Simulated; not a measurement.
# HgY, PBE with spin-orbit coupling: a self-consistent calculation at fixed positions

Program: an electronic-structure code (development build), plane waves with its own PAW datasets. The cell is strained, with displaced atoms. It was generated, and needn't be a real material.

## Input

Lengths are in Å, energies in eV and positions fractional. Keys for the starting density, mixing and convergence are left out.

```yaml
crystal:
  lattice:
    - [3.749168, 0.086955, 0.06607]
    - [0.086955, 3.947767, -0.032461]
    - [0.06607, -0.032461, 3.705299]
  atoms:
    - { symbol: Hg, position: [0.946966, 0.954738, 0.007511] }
    - { symbol: "Y", position: [0.493505, 0.467964, 0.525391] }
kpoints:
  mp_grid: { grid: [5, 5, 5], shift: [0.5, 0.5, 0.0] }
magnetization:
  noncollinear: true
  spin_orbit: true
scf:
  occupations: { method: cold, width: 0.015 }
hamiltonian:
  pseudopotentials: { kind: paw_fr }
  xc: pbe
basis:
  ecutwfc: 420
```

## Result

- Free energy: -17704.5584 eV per cell, -8852.2792 eV per atom (its zero depends on the PAW datasets)
- Energy extrapolated to zero smearing: -17704.5584 eV per cell
- Valence electrons: 31
- k-points at the start of the run: 63
- Spin: spinor wavefunctions, with every site's spin moment under 0.01 μB

Electrons near each atom are the smooth valence density's integral over a sphere (radii in Å: Hg 1.40, Y 1.40). The spheres may overlap, only waves up to 11 Å⁻¹ are summed, and the values aren't ionic charges.

| Atom | Electrons |
|---|---|
| Hg 1 | 18.64 |
| Y 2 | 8.73 |

Long-wave Fourier components of the smooth valence density, as its integral over the cell times exp(-iG·r), in electrons:

| h k l | d, Å | Re | Im |
|---|---|---|---|
| 0 1 0 | 3.944 | 7.84 | 2.88 |
| 1 0 0 | 3.744 | 7.40 | 4.55 |
| 0 0 1 | 3.703 | 8.23 | 0.34 |
| 1 1 0 | 2.780 | 14.1 | 7.86 |
| 0 1 -1 | 2.725 | 15.1 | 5.33 |
| 1 0 1 | 2.682 | 15.2 | 2.64 |
| 0 1 1 | 2.675 | 15.4 | 2.81 |
| 1 -1 0 | 2.656 | 15.5 | -0.17 |
| 1 0 -1 | 2.587 | 14.2 | 4.87 |
| 1 1 1 | 2.238 | 4.02 | 4.58 |
| 1 1 -1 | 2.208 | 3.75 | 4.10 |
| 1 -1 1 | 2.198 | 5.50 | 1.11 |
| 1 -1 -1 | 2.120 | 5.06 | 0.81 |
| 0 2 0 | 1.972 | 8.88 | 5.14 |

This state isn't known to be the ground state.
